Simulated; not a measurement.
# HgSnCu2S4, r2SCAN +U: a self-consistent calculation at fixed positions

Program: an electronic-structure code (development build), plane waves with its own PAW datasets. The cell matches entry 2312276 of the Crystallography Open Database, at 0.983 times its volume per atom.

## Input

Lengths are in Å, energies in eV and positions fractional. Keys for the starting density, mixing and convergence are left out.

```yaml
crystal:
  lattice:
    - [-2.77371106, 2.77371106, 5.39849136]
    - [2.77371106, -2.77371106, 5.39849136]
    - [2.77371106, 2.77371106, -5.39849136]
  atoms:
    - { symbol: Hg, position: [0.0, 0.0, 0.0] }
    - { symbol: Sn, position: [0.5, 0.5, 0.0] }
    - { symbol: Cu, position: [0.25, 0.75, 0.5] }
    - { symbol: Cu, position: [0.75, 0.25, 0.5] }
    - { symbol: S, position: [0.60342, 0.60342, 0.4804] }
    - { symbol: S, position: [0.39658, 0.87698, 0.0] }
    - { symbol: S, position: [0.12302, 0.12302, 0.5196] }
    - { symbol: S, position: [0.87698, 0.39658, 0.0] }
kpoints:
  mp_grid: { grid: [4, 4, 5], shift: [0.0, 0.0, 0.0] }
magnetization:
  spin_polarized: false
scf:
  occupations: { method: fermi_dirac }
hamiltonian:
  pseudopotentials: { kind: paw }
  xc: r2scan
  hubbard:
    projectors: all-electron-ortho-atomic
    sites: [{ species: Cu, l: d, u_eff: 3.39 }]
basis:
  ecutwfc: 500
```

## Result

- Free energy: -36754.6434 eV per cell, -4594.3304 eV per atom (its zero depends on the PAW datasets)
- Energy extrapolated to zero smearing: -36754.6420 eV per cell
- Valence electrons: 96
- k-points at the start of the run: 27
- Spin: not polarised

Electrons near each atom are the smooth valence density's integral over a sphere (radii in Å: Hg 1.40, Sn 1.40, Cu 1.40, S 1.32). The spheres may overlap, only waves up to 11 Å⁻¹ are summed, and the values aren't ionic charges.

| Atom | Electrons |
|---|---|
| Hg 1 | 18.63 |
| Sn 2 | 12.38 |
| Cu 3 | 18.76 |
| Cu 4 | 18.76 |
| S 5 | 5.47 |
| S 6 | 5.47 |
| S 7 | 5.47 |
| S 8 | 5.47 |

Eigenvalues of the Hubbard occupation matrices (for one spin):

- Cu 3 3d: 0.98 0.99 0.99 0.99 0.99
- Cu 4 3d: 0.98 0.99 0.99 0.99 0.99

Long-wave Fourier components of the smooth valence density, as its integral over the cell times exp(-iG·r), in electrons:

| h k l | d, Å | Re | Im |
|---|---|---|---|
| 1 1 -1 | 5.399 | -9.09 | 0.00 |
| 0 1 0 | 4.934 | 4.83 | 0.00 |
| 0 1 -1 | 4.934 | 4.83 | 0.00 |
| 1 0 0 | 4.934 | 4.83 | 0.00 |
| 1 0 -1 | 4.934 | 4.83 | 0.00 |
| 0 0 1 | 3.923 | -7.61 | 0.00 |
| 1 -1 0 | 3.923 | -7.61 | 0.00 |
| 0 2 -1 | 3.173 | 51.4 | 11.4 |
| 1 1 0 | 3.173 | 51.4 | -11.4 |
| 1 1 -2 | 3.173 | 51.4 | -11.4 |
| 2 0 -1 | 3.173 | 51.4 | 11.4 |
| 1 2 -1 | 3.019 | 5.06 | 0.00 |
| 1 2 -2 | 3.019 | 5.06 | 0.00 |
| 2 1 -1 | 3.019 | 5.06 | 0.00 |

This state isn't known to be the ground state.
